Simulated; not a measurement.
# S2Ba, PBE0: a self-consistent calculation at fixed positions

Program: an electronic-structure code (development build), plane waves with its own PAW datasets. The cell is a crystal's, with a point defect. It was generated, and needn't be a real material.

## Input

Lengths are in Å, energies in eV and positions fractional. Keys for the starting density, mixing and convergence are left out.

```yaml
crystal:
  lattice:
    - [-2.908755, 6.626552, 3.359041]
    - [3.168966, 0.171005, 3.277242]
    - [3.250896, 3.439809, 0.089076]
  atoms:
    - { symbol: S, position: [0.262155, 0.734502, 0.519566] }
    - { symbol: S, position: [0.787438, 0.271614, 0.465916] }
    - { symbol: Ba, position: [0.522924, 0.491148, 0.997877] }
kpoints:
  mp_grid: { grid: [1, 3, 3], shift: [0, 0, 0] }
magnetization:
  spin_polarized: false
scf:
  occupations: { method: fermi_dirac }
hamiltonian:
  pseudopotentials: { kind: paw }
  xc: pbe0
basis:
  ecutwfc: 420
```

## Result

The hybrid ran on the mesh above. Its free energy and density were then corrected to a 3×5×5 mesh, by adding the change that a PBE run showed between the two meshes.

- Free energy: -7758.6563 eV per cell, -2586.2188 eV per atom (its zero depends on the PAW datasets)
- Valence electrons: 22
- k-points at the start of the run: 5
- Spin: not polarised

Electrons near each atom are the smooth valence density's integral over a sphere (radii in Å: S 1.32, Ba 1.40). The spheres may overlap, only waves up to 11 Å⁻¹ are summed, and the values aren't ionic charges.

| Atom | Electrons |
|---|---|
| S 1 | 4.97 |
| S 2 | 4.96 |
| Ba 3 | 7.30 |

Long-wave Fourier components of the smooth valence density, as its integral over the cell times exp(-iG·r), in electrons:

| h k l | d, Å | Re | Im |
|---|---|---|---|
| 1 0 0 | 7.373 | -6.94 | 0.99 |
| 1 0 1 | 4.008 | -4.38 | 0.60 |
| 0 1 1 | 3.912 | -5.29 | -0.37 |
| 1 1 1 | 3.891 | -2.33 | 0.58 |
| 0 1 0 | 3.868 | -5.78 | -0.27 |
| 0 0 1 | 3.755 | -2.26 | -0.26 |
| 2 0 0 | 3.687 | -1.95 | 0.74 |
| 1 -1 0 | 3.631 | -2.28 | 0.02 |
| 2 0 1 | 3.326 | 9.74 | -2.70 |
| 1 1 0 | 3.251 | 9.58 | -1.35 |
| 1 -1 -1 | 3.140 | 9.20 | -1.81 |
| 2 1 1 | 3.108 | -3.96 | 0.92 |
| 1 0 -1 | 2.931 | -4.24 | 0.73 |
| 2 -1 0 | 2.867 | -3.00 | 1.07 |

A later search on this cell and these settings reached a state 25 meV per atom lower, so the state above isn't the ground state.
